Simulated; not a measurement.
# Zn2V4O8, r2SCAN: a self-consistent calculation at fixed positions

Program: an electronic-structure code (development build), plane waves with its own PAW datasets. The cell is disordered. It was generated, and needn't be a real material.

## Input

Lengths are in Å, energies in eV and positions fractional. Keys for the starting density, mixing and convergence are left out.

```yaml
crystal:
  lattice:
    - [5.531205, -0.333244, -0.803629]
    - [-0.785453, 4.868491, -0.070714]
    - [0.683342, -0.289773, 6.051419]
  atoms:
    - { symbol: Zn, position: [0.424929, 0.985206, 0.01034] }
    - { symbol: Zn, position: [0.932551, 0.420851, 0.459886] }
    - { symbol: V, position: [0.798992, 0.431028, 0.035636] }
    - { symbol: V, position: [0.292528, 0.444584, 0.907741] }
    - { symbol: V, position: [0.374972, 0.845947, 0.580087] }
    - { symbol: V, position: [0.422539, 0.33999, 0.354667] }
    - { symbol: O, position: [0.073963, 0.926572, 0.82073] }
    - { symbol: O, position: [0.888713, 0.78601, 0.324308] }
    - { symbol: O, position: [0.596915, 0.748188, 0.205674] }
    - { symbol: O, position: [0.959124, 0.088948, 0.190027] }
    - { symbol: O, position: [0.645543, 0.312117, 0.675551] }
    - { symbol: O, position: [0.666189, 0.665184, 0.759586] }
    - { symbol: O, position: [0.130167, 0.159947, 0.598743] }
    - { symbol: O, position: [0.864503, 0.1245, 0.745039] }
kpoints:
  mp_grid: { grid: [4, 4, 3], shift: [0.0, 0.0, 0.0] }
magnetization:
  spin_polarized: false
scf:
  occupations: { method: gaussian, width: 0.0825 }
  lower_state_search: "off"
hamiltonian:
  pseudopotentials: { kind: paw }
  xc: r2scan
basis:
  ecutwfc: 500
```

## Result

- Free energy: -22841.9280 eV per cell, -1631.5663 eV per atom (its zero depends on the PAW datasets)
- Energy extrapolated to zero smearing: -22841.9102 eV per cell
- Valence electrons: 124
- k-points at the start of the run: 26
- Spin: not polarised

Electrons near each atom are the smooth valence density's integral over a sphere (radii in Å: Zn 1.40, V 1.40, O 0.95). The spheres may overlap, only waves up to 11 Å⁻¹ are summed, and the values aren't ionic charges.

| Atom | Electrons |
|---|---|
| Zn 1 | 11.43 |
| Zn 2 | 11.40 |
| V 3 | 11.83 |
| V 4 | 11.77 |
| V 5 | 11.76 |
| V 6 | 11.83 |
| O 7 | 5.45 |
| O 8 | 5.45 |
| O 9 | 5.51 |
| O 10 | 5.43 |
| O 11 | 5.57 |
| O 12 | 5.48 |
| O 13 | 5.58 |
| O 14 | 5.47 |

Long-wave Fourier components of the smooth valence density, as the integral over the cell of the density times exp(-iG·r), in electrons:

| h k l | d, Å | Re | Im |
|---|---|---|---|
| 0 0 1 | 6.071 | 0.70 | 5.51 |
| 1 0 0 | 5.463 | -5.78 | 1.11 |
| 0 1 0 | 4.799 | -5.66 | -10.6 |
| 1 0 -1 | 4.160 | -13.0 | 2.24 |
| 1 -1 0 | 4.070 | 0.07 | -2.88 |
| 1 0 1 | 3.969 | 1.17 | 1.97 |
| 0 1 -1 | 3.936 | 1.54 | -3.70 |
| 0 1 1 | 3.615 | 1.04 | 6.57 |
| 1 -1 1 | 3.443 | -2.86 | -5.00 |
| 1 -1 -1 | 3.321 | 4.30 | 4.62 |
| 1 1 0 | 3.271 | -0.11 | -19.3 |
| 0 0 2 | 3.035 | 6.90 | 2.10 |
| 1 1 -1 | 2.991 | -6.78 | -8.19 |
| 1 1 1 | 2.780 | 4.54 | 12.5 |

This state isn't known to be the ground state.
